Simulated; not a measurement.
# I2Ho4As6, PBE: a self-consistent calculation at fixed positions

Program: an electronic-structure code (development build), plane waves with its own PAW datasets. The cell is a known structure type with other elements put in, then strained and with its atoms displaced. It was generated, and needn't be a real material.

## Input

Lengths are in Å, energies in eV and positions fractional. Keys for the starting density, mixing and convergence are left out.

```yaml
crystal:
  lattice:
    - [4.317148, 4.840536, -0.095148]
    - [4.245705, -4.777716, 0.15131]
    - [1.439671, 0.211702, -7.795335]
  atoms:
    - { symbol: I, position: [0.61375, 0.881076, 0.965132] }
    - { symbol: I, position: [0.871738, 0.616001, 0.46362] }
    - { symbol: Ho, position: [0.147725, 0.857404, 0.99726] }
    - { symbol: Ho, position: [0.854677, 0.139884, 0.50185] }
    - { symbol: Ho, position: [0.628815, 0.346154, 0.918235] }
    - { symbol: Ho, position: [0.346736, 0.635849, 0.414617] }
    - { symbol: As, position: [0.163867, 0.073053, 0.688661] }
    - { symbol: As, position: [0.072525, 0.164962, 0.186787] }
    - { symbol: As, position: [0.025706, 0.453631, 0.963889] }
    - { symbol: As, position: [0.453765, 0.030829, 0.463885] }
    - { symbol: As, position: [0.417364, 0.312547, 0.245904] }
    - { symbol: As, position: [0.327223, 0.413957, 0.742914] }
kpoints:
  mp_grid: { grid: [3, 3, 3], shift: [0.5, 0.0, 0.5] }
magnetization:
  spin_polarized: false
scf:
  occupations: { method: fermi_dirac, width: 0.0806 }
  lower_state_search: "off"
hamiltonian:
  pseudopotentials: { kind: paw }
  xc: pbe
basis:
  ecutwfc: 420
```

## Result

- Free energy: -89436.2398 eV per cell, -7453.0200 eV per atom (its zero depends on the PAW datasets)
- Energy extrapolated to zero smearing: -89435.1885 eV per cell
- Valence electrons: 208
- k-points at the start of the run: 14
- Spin: not polarised

Electrons near each atom are the smooth valence density's integral over a sphere (radii in Å: I 1.40, Ho 1.40, As 1.40). The spheres may overlap, only waves up to 11 Å⁻¹ are summed, and the values aren't ionic charges.

| Atom | Electrons |
|---|---|
| I 1 | 15.17 |
| I 2 | 15.15 |
| Ho 3 | 19.14 |
| Ho 4 | 19.11 |
| Ho 5 | 19.13 |
| Ho 6 | 19.12 |
| As 7 | 14.29 |
| As 8 | 14.28 |
| As 9 | 14.23 |
| As 10 | 14.30 |
| As 11 | 14.30 |
| As 12 | 14.27 |

Long-wave Fourier components of the smooth valence density, as its integral over the cell times exp(-iG·r), in electrons:

| h k l | d, Å | Re | Im |
|---|---|---|---|
| 0 0 1 | 7.797 | 0.15 | 0.08 |
| 1 0 0 | 6.354 | -0.40 | -23.9 |
| 0 1 0 | 6.320 | 3.07 | -24.8 |
| 1 0 1 | 5.382 | 0.99 | -0.20 |
| 0 1 1 | 5.161 | -0.90 | -1.10 |
| 1 -1 0 | 4.804 | 1.68 | -1.54 |
| 0 1 -1 | 4.692 | -8.41 | 1.28 |
| 1 0 -1 | 4.569 | 8.00 | -2.71 |
| 1 1 0 | 4.215 | 15.5 | 0.23 |
| 1 -1 1 | 4.187 | 5.29 | -18.6 |
| 1 1 1 | 4.013 | -0.33 | 0.53 |
| 1 -1 -1 | 3.999 | -7.59 | -20.2 |
| 0 0 2 | 3.898 | 50.6 | 30.4 |
| 1 0 2 | 3.599 | -1.79 | 8.56 |

This state isn't known to be the ground state.
